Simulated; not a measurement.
# Te2Rh2, PBE with spin-orbit coupling: a self-consistent calculation at fixed positions

Program: an electronic-structure code (development build), plane waves with its own PAW datasets. The cell is strained, with displaced atoms. It was generated, and needn't be a real material.

## Input

Lengths are in Å, energies in eV and positions fractional. Keys for the starting density, mixing and convergence are left out.

```yaml
crystal:
  lattice:
    - [1.953608, 3.385077, 0.015228]
    - [-2.022769, 3.425007, -0.024982]
    - [0.057039, -0.007989, 5.764691]
  atoms:
    - { symbol: Te, position: [0.32356, 0.329293, 0.245611] }
    - { symbol: Te, position: [0.676792, 0.655664, 0.748319] }
    - { symbol: Rh, position: [0.991011, 0.004225, 0.996199] }
    - { symbol: Rh, position: [0.999743, 0.008185, 0.503921] }
kpoints:
  mp_grid: { grid: [5, 5, 3], shift: [0.0, 0.5, 0.5] }
magnetization:
  noncollinear: true
  spin_orbit: true
scf:
  occupations: { method: fermi_dirac }
hamiltonian:
  pseudopotentials: { kind: paw_fr }
  xc: pbe
basis:
  ecutwfc: 420
```

## Result

- Free energy: -26775.7878 eV per cell, -6693.9470 eV per atom (its zero depends on the PAW datasets)
- Energy extrapolated to zero smearing: -26775.7396 eV per cell
- Valence electrons: 66
- k-points at the start of the run: 38
- Spin: spinor wavefunctions, with every site's spin moment under 0.01 μB

Electrons near each atom are the smooth valence density's integral over a sphere (radii in Å: Te 1.40, Rh 1.40). The spheres may overlap, only waves up to 11 Å⁻¹ are summed, and the values aren't ionic charges.

| Atom | Electrons |
|---|---|
| Te 1 | 14.22 |
| Te 2 | 14.25 |
| Rh 3 | 16.43 |
| Rh 4 | 16.41 |

Long-wave Fourier components of the smooth valence density, as its integral over the cell times exp(-iG·r), in electrons:

| h k l | d, Å | Re | Im |
|---|---|---|---|
| 0 0 1 | 5.764 | 0.23 | 0.72 |
| 0 1 0 | 3.463 | 13.0 | -1.46 |
| 1 1 0 | 3.405 | 12.5 | -0.75 |
| 1 0 0 | 3.403 | 14.4 | 0.70 |
| 0 1 -1 | 2.994 | 15.8 | 0.19 |
| 1 0 1 | 2.951 | -16.6 | 0.81 |
| 0 1 1 | 2.945 | -15.7 | -0.26 |
| 1 1 -1 | 2.935 | -15.6 | -0.09 |
| 1 1 1 | 2.928 | 15.4 | 2.36 |
| 1 0 -1 | 2.910 | 16.2 | -0.26 |
| 0 0 2 | 2.882 | 2.81 | -0.71 |
| 0 1 -2 | 2.236 | 23.0 | -0.55 |
| 1 0 2 | 2.217 | 21.3 | 0.66 |
| 1 1 -2 | 2.202 | 22.4 | -0.09 |

This state isn't known to be the ground state.
